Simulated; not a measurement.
# Lu4Se8Mg2, revPBE: a self-consistent calculation at fixed positions

Program: an electronic-structure code (development build), plane waves with its own PAW datasets. The cell is a known structure type with other elements put in, at an estimated volume. It was generated, and needn't be a real material.

## Input

Lengths are in Å, energies in eV and positions fractional. Keys for the starting density, mixing and convergence are left out.

```yaml
crystal:
  lattice:
    - [0.0, 5.752582, 5.752582]
    - [5.752582, 0.0, 5.752582]
    - [5.752582, 5.752582, 0.0]
  atoms:
    - { symbol: Lu, position: [0.625, 0.625, 0.625] }
    - { symbol: Lu, position: [0.125, 0.625, 0.625] }
    - { symbol: Lu, position: [0.625, 0.625, 0.125] }
    - { symbol: Lu, position: [0.625, 0.125, 0.625] }
    - { symbol: Se, position: [0.374, 0.374, 0.374] }
    - { symbol: Se, position: [0.372, 0.876, 0.876] }
    - { symbol: Se, position: [0.374, 0.374, 0.878] }
    - { symbol: Se, position: [0.876, 0.372, 0.876] }
    - { symbol: Se, position: [0.878, 0.374, 0.374] }
    - { symbol: Se, position: [0.876, 0.876, 0.876] }
    - { symbol: Se, position: [0.374, 0.878, 0.374] }
    - { symbol: Se, position: [0.876, 0.876, 0.372] }
    - { symbol: Mg, position: [0.0, 0.0, 0.0] }
    - { symbol: Mg, position: [0.25, 0.25, 0.25] }
kpoints:
  mp_grid: { grid: [3, 3, 3], shift: [0.0, 0.0, 0.0] }
magnetization:
  spin_polarized: false
scf:
  occupations: { method: fermi_dirac }
  lower_state_search: "off"
hamiltonian:
  pseudopotentials: { kind: paw }
  xc: revpbe
basis:
  ecutwfc: 420
```

## Result

- Free energy: -106625.8245 eV per cell, -7616.1303 eV per atom (its zero depends on the PAW datasets)
- Energy extrapolated to zero smearing: -106625.8243 eV per cell
- Valence electrons: 248
- k-points at the start of the run: 4
- Spin: not polarised

Electrons near each atom are the smooth valence density's integral over a sphere (radii in Å: Lu 1.40, Se 1.40, Mg 1.40). The spheres may overlap, only waves up to 11 Å⁻¹ are summed, and the values aren't ionic charges.

| Atom | Electrons |
|---|---|
| Lu 1 | 22.67 |
| Lu 2 | 22.67 |
| Lu 3 | 22.67 |
| Lu 4 | 22.67 |
| Se 5 | 15.14 |
| Se 6 | 15.14 |
| Se 7 | 15.14 |
| Se 8 | 15.14 |
| Se 9 | 15.14 |
| Se 10 | 15.14 |
| Se 11 | 15.14 |
| Se 12 | 15.14 |
| Mg 13 | 9.11 |
| Mg 14 | 9.11 |

Long-wave Fourier components of the smooth valence density, as its integral over the cell times exp(-iG·r), in electrons:

| h k l | d, Å | Re | Im |
|---|---|---|---|
| 0 1 0 | 6.643 | -22.2 | 22.2 |
| 1 0 0 | 6.643 | -22.2 | 22.2 |
| 1 1 1 | 6.643 | -22.2 | -22.2 |
| 0 0 1 | 6.643 | -22.2 | 22.2 |
| 0 1 -1 | 4.068 | 15.7 | 0.00 |
| 1 0 -1 | 4.068 | 15.7 | 0.00 |
| 1 1 2 | 4.068 | 15.7 | 0.00 |
| 1 2 1 | 4.068 | 15.7 | 0.00 |
| 1 -1 0 | 4.068 | 15.7 | 0.00 |
| 2 1 1 | 4.068 | 15.7 | 0.00 |
| 0 2 1 | 3.469 | 33.8 | 33.8 |
| 1 2 2 | 3.469 | 33.8 | -33.8 |
| 2 0 1 | 3.469 | 33.8 | 33.8 |
| 2 1 2 | 3.469 | 33.8 | -33.8 |

This state isn't known to be the ground state.
